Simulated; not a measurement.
# Br2Li2O4H8, PBE: a self-consistent calculation at fixed positions

Program: an electronic-structure code (development build), plane waves with its own PAW datasets. The cell is strained, with displaced atoms. It was generated, and needn't be a real material.

## Input

Lengths are in Å, energies in eV and positions fractional. Keys for the starting density, mixing and convergence are left out.

```yaml
crystal:
  lattice:
    - [5.374101, 0.078364, -0.156803]
    - [2.769035, 5.96916, -0.042926]
    - [0.76956, 2.812629, 5.64688]
  atoms:
    - { symbol: Br, position: [0.256744, 0.124969, 0.234214] }
    - { symbol: Br, position: [0.746887, 0.876237, 0.76245] }
    - { symbol: Li, position: [0.305364, 0.379663, 0.480461] }
    - { symbol: Li, position: [0.691787, 0.620012, 0.515698] }
    - { symbol: O, position: [0.982521, 0.719106, 0.295319] }
    - { symbol: O, position: [0.012234, 0.279853, 0.705513] }
    - { symbol: O, position: [0.613228, 0.481653, 0.286117] }
    - { symbol: O, position: [0.389785, 0.519992, 0.708665] }
    - { symbol: H, position: [0.978072, 0.862194, 0.308024] }
    - { symbol: H, position: [0.024085, 0.134209, 0.685185] }
    - { symbol: H, position: [0.803499, 0.373733, 0.300791] }
    - { symbol: H, position: [0.200167, 0.62189, 0.699252] }
    - { symbol: H, position: [0.58752, 0.620792, 0.140455] }
    - { symbol: H, position: [0.412273, 0.37613, 0.863812] }
    - { symbol: H, position: [0.972343, 0.773475, 0.12626] }
    - { symbol: H, position: [0.035001, 0.220075, 0.87542] }
kpoints:
  mp_grid: { grid: [4, 4, 3], shift: [0.0, 0.0, 0.5] }
magnetization:
  spin_polarized: false
scf:
  occupations: { method: fermi_dirac }
  lower_state_search: "off"
hamiltonian:
  pseudopotentials: { kind: paw }
  xc: pbe
basis:
  ecutwfc: 420
```

## Result

- Free energy: -8380.9380 eV per cell, -523.8086 eV per atom (its zero depends on the PAW datasets)
- Energy extrapolated to zero smearing: -8380.9380 eV per cell
- Valence electrons: 52
- k-points at the start of the run: 26
- Spin: not polarised

Electrons near each atom are the smooth valence density's integral over a sphere (radii in Å: Br 1.40, Li 1.40, O 0.95, H 0.66). The spheres may overlap, only waves up to 11 Å⁻¹ are summed, and the values aren't ionic charges.

| Atom | Electrons |
|---|---|
| Br 1 | 6.10 |
| Br 2 | 6.10 |
| Li 3 | 2.96 |
| Li 4 | 3.00 |
| O 5 | 6.02 |
| O 6 | 6.00 |
| O 7 | 6.07 |
| O 8 | 6.03 |
| H 9 | 1.04 |
| H 10 | 0.97 |
| H 11 | 1.12 |
| H 12 | 1.15 |
| H 13 | 1.14 |
| H 14 | 1.00 |
| H 15 | 1.05 |
| H 16 | 1.04 |

Long-wave Fourier components of the smooth valence density, as its integral over the cell times exp(-iG·r), in electrons:

| h k l | d, Å | Re | Im |
|---|---|---|---|
| 0 0 1 | 5.649 | -8.69 | -0.10 |
| 0 1 0 | 5.297 | -9.92 | 0.01 |
| 0 1 1 | 5.202 | 9.92 | 0.05 |
| 1 0 0 | 4.812 | 2.52 | 0.21 |
| 1 1 0 | 4.737 | -1.37 | -0.09 |
| 1 1 1 | 4.291 | -2.49 | 0.26 |
| 1 0 -1 | 3.890 | -0.38 | -0.14 |
| 1 0 1 | 3.472 | 1.21 | 0.03 |
| 1 2 1 | 3.212 | 2.22 | -0.08 |
| 0 1 -1 | 3.211 | 1.32 | -0.26 |
| 1 1 -1 | 3.203 | 0.16 | -0.34 |
| 0 1 2 | 3.147 | -0.27 | 0.06 |
| 1 -1 -1 | 3.072 | 17.8 | -0.09 |
| 1 -1 0 | 2.974 | 13.7 | -0.06 |

This state isn't known to be the ground state.
